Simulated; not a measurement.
# Ba4O12Tb2Sb2F, r2SCAN +U: a self-consistent calculation at fixed positions

Program: an electronic-structure code (development build), plane waves with its own PAW datasets. The cell is a crystal's, with a point defect. It was generated, and needn't be a real material.

## Input

Lengths are in Å, energies in eV and positions fractional. Keys for the starting density, mixing and convergence are left out.

```yaml
crystal:
  lattice:
    - [-4.281346, 8.478291, 4.199762]
    - [4.282125, -0.00569, 4.211922]
    - [4.228449, 4.188704, 0.047986]
  atoms:
    - { symbol: Ba, position: [0.129738, 0.388734, 0.241895] }
    - { symbol: Ba, position: [0.623114, 0.869141, 0.252545] }
    - { symbol: Ba, position: [0.377496, 0.119087, 0.757841] }
    - { symbol: Ba, position: [0.872798, 0.61396, 0.757932] }
    - { symbol: O, position: [0.381492, 0.621692, 0.223523] }
    - { symbol: O, position: [0.883883, 0.125251, 0.223942] }
    - { symbol: O, position: [0.117085, 0.883996, 0.239652] }
    - { symbol: O, position: [0.617815, 0.393787, 0.244896] }
    - { symbol: O, position: [0.125868, 0.897976, 0.744643] }
    - { symbol: O, position: [0.616022, 0.393615, 0.750465] }
    - { symbol: O, position: [0.38442, 0.621286, 0.771658] }
    - { symbol: O, position: [0.886457, 0.120981, 0.76839] }
    - { symbol: O, position: [0.124015, 0.362276, 0.764088] }
    - { symbol: O, position: [0.617808, 0.862071, 0.753565] }
    - { symbol: O, position: [0.386859, 0.140455, 0.233328] }
    - { symbol: O, position: [0.882042, 0.658443, 0.243641] }
    - { symbol: Tb, position: [0.24658, 0.748206, 0.492422], spin: 6.0 }
    - { symbol: Tb, position: [0.748945, 0.242826, 0.51148], spin: 6.0 }
    - { symbol: Sb, position: [0.999137, 0.007428, 0.99886] }
    - { symbol: Sb, position: [0.503496, 0.502358, 0.994423] }
    - { symbol: F, position: [0.969129, 0.023489, 0.286647] }
kpoints:
  mp_grid: { grid: [2, 4, 4], shift: [0.5, 0.5, 0.5] }
magnetization:
  spin_polarized: true
scf:
  occupations: { method: cold, width: 0.2345 }
hamiltonian:
  pseudopotentials: { kind: paw }
  xc: r2scan
  hubbard: { projectors: atomic, sites: [{ species: Tb, l: f, u_eff: 2.16 }] }
basis:
  ecutwfc: 500
```

## Result

- Free energy: -64411.5525 eV per cell, -3067.2168 eV per atom (its zero depends on the PAW datasets)
- Energy extrapolated to zero smearing: -64411.5401 eV per cell
- Valence electrons: 187
- k-points at the start of the run: 16
- Spin: collinear
- Total spin moment of the cell: about 11.4 μB

Electrons near each atom are the smooth valence density's integral over a sphere (radii in Å: Ba 1.40, O 0.95, Tb 1.40, Sb 1.40, F 0.96). The spheres may overlap, only waves up to 11 Å⁻¹ are summed, and the values aren't ionic charges. The spin moments are the program's own, from other spheres that don't overlap.

| Atom | Electrons | Spin moment, μB |
|---|---|---|
| Ba 1 | 7.37 | 0.00 |
| Ba 2 | 7.36 | 0.00 |
| Ba 3 | 7.35 | 0.00 |
| Ba 4 | 7.39 | -0.01 |
| O 5 | 5.76 | 0.00 |
| O 6 | 6.81 | 0.00 |
| O 7 | 5.86 | -0.02 |
| O 8 | 5.74 | -0.01 |
| O 9 | 5.72 | -0.02 |
| O 10 | 5.77 | 0.00 |
| O 11 | 5.77 | 0.00 |
| O 12 | 5.80 | -0.03 |
| O 13 | 5.78 | -0.03 |
| O 14 | 5.79 | -0.01 |
| O 15 | 5.75 | 0.00 |
| O 16 | 5.78 | -0.03 |
| Tb 17 | 17.07 | 5.82 |
| Tb 18 | 17.10 | 5.69 |
| Sb 19 | 14.89 | -0.02 |
| Sb 20 | 13.96 | 0.00 |
| F 21 | 7.84 | -0.01 |

Long-wave Fourier components of the smooth valence density, as the integral over the cell of the density times exp(-iG·r), in electrons:

| h k l | d, Å | Re | Im |
|---|---|---|---|
| 1 0 0 | 9.773 | 5.95 | 1.07 |
| 0 1 1 | 5.124 | 0.16 | -6.66 |
| 0 1 0 | 5.067 | 6.18 | -0.26 |
| 1 0 1 | 5.047 | -1.98 | -7.24 |
| 1 -1 0 | 4.895 | 4.31 | 2.97 |
| 1 1 1 | 4.887 | -1.49 | -7.36 |
| 2 0 0 | 4.886 | 4.39 | 0.77 |
| 0 0 1 | 4.813 | -2.64 | -4.84 |
| 1 -1 -1 | 4.255 | 46.9 | 7.39 |
| 2 0 1 | 4.215 | 50.4 | -2.59 |
| 1 1 0 | 4.184 | 55.4 | -0.84 |
| 2 -1 0 | 3.909 | 4.54 | 4.76 |
| 2 1 1 | 3.875 | -0.29 | -6.16 |
| 1 0 -1 | 3.834 | -0.92 | 5.10 |

This state isn't known to be the ground state. An open f shell has many self-consistent states, and a run often ends in a higher one.
